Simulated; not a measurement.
# CdHgO2, PBE with spin-orbit coupling: a self-consistent calculation at fixed positions

Program: an electronic-structure code (development build), plane waves with its own PAW datasets. The cell is strained, with displaced atoms. It was generated, and needn't be a real material.

## Input

Lengths are in Å, energies in eV and positions fractional. Keys for the starting density, mixing and convergence are left out.

```yaml
crystal:
  lattice:
    - [2.992682, 1.716343, 0.041251]
    - [3.035138, -1.789312, -0.01412]
    - [0.104411, -0.095818, -6.122464]
  atoms:
    - { symbol: Cd, position: [0.991025, 0.963787, 0.986848] }
    - { symbol: Hg, position: [0.545506, 0.478806, 0.502413] }
    - { symbol: O, position: [0.377494, 0.346523, 0.164535] }
    - { symbol: O, position: [0.64816, 0.656471, 0.818858] }
kpoints:
  mp_grid: { grid: [6, 6, 3], shift: [0.0, 0.0, 0.5] }
magnetization:
  noncollinear: true
  spin_orbit: true
scf:
  occupations: { method: fermi_dirac }
hamiltonian:
  pseudopotentials: { kind: paw_fr }
  xc: pbe
basis:
  ecutwfc: 420
```

## Result

- Free energy: -23243.2341 eV per cell, -5810.8085 eV per atom (its zero depends on the PAW datasets)
- Energy extrapolated to zero smearing: -23243.2273 eV per cell
- Valence electrons: 52
- k-points at the start of the run: 56
- Spin: spinor wavefunctions, with every site's spin moment under 0.01 μB

Electrons near each atom are the smooth valence density's integral over a sphere (radii in Å: Cd 1.40, Hg 1.40, O 0.95). The spheres may overlap, only waves up to 11 Å⁻¹ are summed, and the values aren't ionic charges.

| Atom | Electrons |
|---|---|
| Cd 1 | 18.83 |
| Hg 2 | 18.47 |
| O 3 | 5.52 |
| O 4 | 5.56 |

Long-wave Fourier components of the smooth valence density, as its integral over the cell times exp(-iG·r), in electrons:

| h k l | d, Å | Re | Im |
|---|---|---|---|
| 0 0 1 | 6.121 | 5.56 | 1.99 |
| 0 1 0 | 3.061 | -4.31 | 1.43 |
| 0 0 2 | 3.060 | 20.9 | 1.32 |
| 1 1 0 | 3.013 | 23.0 | 2.07 |
| 1 0 0 | 2.998 | -4.34 | 4.73 |
| 0 1 1 | 2.775 | 15.3 | 4.91 |
| 1 1 1 | 2.716 | 6.62 | 6.16 |
| 1 0 -1 | 2.715 | 26.5 | -3.76 |
| 0 1 -1 | 2.701 | 27.4 | 3.23 |
| 1 1 -1 | 2.691 | -6.81 | 5.15 |
| 1 0 1 | 2.671 | 15.0 | -1.38 |
| 0 1 2 | 2.201 | -1.82 | 2.81 |
| 1 0 -2 | 2.164 | 8.08 | -0.09 |
| 1 1 2 | 2.160 | 24.1 | 2.93 |

This state isn't known to be the ground state.
